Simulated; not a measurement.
# PbCu6O8, PBE +U: a self-consistent calculation at fixed positions

Program: an electronic-structure code (development build), plane waves with its own PAW datasets. The cell matches entry 9007697 of the Crystallography Open Database, at 1.044 times its volume per atom.

## Input

Lengths are in Å, energies in eV and positions fractional. Keys for the starting density, mixing and convergence are left out.

```yaml
crystal:
  lattice:
    - [0.0, 4.72504076, 4.72504076]
    - [4.72504076, 0.0, 4.72504076]
    - [4.72504076, 4.72504076, 0.0]
  atoms:
    - { symbol: Pb, position: [0.0, 0.0, 0.0], spin: 0.0 }
    - { symbol: Cu, position: [0.0, 0.0, 0.5], spin: 1.0 }
    - { symbol: Cu, position: [0.5, 0.5, 0.0], spin: 1.0 }
    - { symbol: Cu, position: [0.5, 0.0, 0.0], spin: 1.0 }
    - { symbol: Cu, position: [0.0, 0.5, 0.5], spin: -1.0 }
    - { symbol: Cu, position: [0.5, 0.0, 0.5], spin: -1.0 }
    - { symbol: Cu, position: [0.0, 0.5, 0.0], spin: -1.0 }
    - { symbol: O, position: [0.145, 0.145, 0.145], spin: 0.0 }
    - { symbol: O, position: [0.435, 0.855, 0.855], spin: 0.0 }
    - { symbol: O, position: [0.145, 0.145, 0.565], spin: 0.0 }
    - { symbol: O, position: [0.855, 0.435, 0.855], spin: 0.0 }
    - { symbol: O, position: [0.565, 0.145, 0.145], spin: 0.0 }
    - { symbol: O, position: [0.855, 0.855, 0.855], spin: 0.0 }
    - { symbol: O, position: [0.145, 0.565, 0.145], spin: 0.0 }
    - { symbol: O, position: [0.855, 0.855, 0.435], spin: 0.0 }
kpoints:
  mp_grid: { grid: [4, 4, 4], shift: [0.0, 0.0, 0.0] }
magnetization:
  spin_polarized: true
scf:
  occupations: { method: methfessel_paxton, width: 0.2075 }
hamiltonian:
  pseudopotentials: { kind: paw }
  xc: pbe
  hubbard:
    projectors: all-electron-ortho-atomic
    sites: [{ species: Cu, l: d, u_eff: 1.66 }]
basis:
  ecutwfc: 420
```

## Result

- Free energy: -56184.3869 eV per cell, -3745.6258 eV per atom (its zero depends on the PAW datasets)
- Energy extrapolated to zero smearing: -56184.3915 eV per cell
- Valence electrons: 176
- k-points at the start of the run: 24
- Spin: collinear
- Total spin moment of the cell: about 0.0 μB

Electrons near each atom are the smooth valence density's integral over a sphere (radii in Å: Pb 1.40, Cu 1.40, O 0.95). The spheres may overlap, only waves up to 11 Å⁻¹ are summed, and the values aren't ionic charges. The spin moments are the program's own, from other spheres that don't overlap.

| Atom | Electrons | Spin moment, μB |
|---|---|---|
| Pb 1 | 11.96 | 0.00 |
| Cu 2 | 18.97 | 0.41 |
| Cu 3 | 18.97 | 0.41 |
| Cu 4 | 18.97 | 0.40 |
| Cu 5 | 18.97 | -0.40 |
| Cu 6 | 18.97 | -0.41 |
| Cu 7 | 18.97 | -0.41 |
| O 8 | 5.62 | 0.06 |
| O 9 | 5.62 | 0.06 |
| O 10 | 5.62 | -0.06 |
| O 11 | 5.62 | -0.06 |
| O 12 | 5.62 | 0.06 |
| O 13 | 5.62 | 0.06 |
| O 14 | 5.62 | -0.06 |
| O 15 | 5.62 | -0.06 |

Long-wave Fourier components of the smooth valence density, as its integral over the cell times exp(-iG·r), in electrons:

| h k l | d, Å | Re | Im |
|---|---|---|---|
| 0 1 0 | 5.456 | 21.4 | 0.00 |
| 1 0 0 | 5.456 | 21.4 | 0.00 |
| 1 1 1 | 5.456 | 21.4 | 0.00 |
| 0 0 1 | 5.456 | 21.4 | 0.00 |
| 0 1 1 | 4.725 | -33.9 | 0.00 |
| 1 0 1 | 4.725 | -33.9 | 0.00 |
| 1 1 0 | 4.725 | -33.9 | 0.00 |
| 1 1 2 | 3.341 | -19.6 | 0.00 |
| 1 2 1 | 3.341 | -19.6 | 0.00 |
| 1 -1 0 | 3.341 | -19.6 | 0.00 |
| 2 1 1 | 3.341 | -19.6 | 0.00 |
| 0 1 -1 | 3.341 | -19.6 | 0.00 |
| 1 0 -1 | 3.341 | -19.6 | 0.00 |
| 1 2 0 | 2.849 | -4.80 | 0.00 |

This state isn't known to be the ground state.
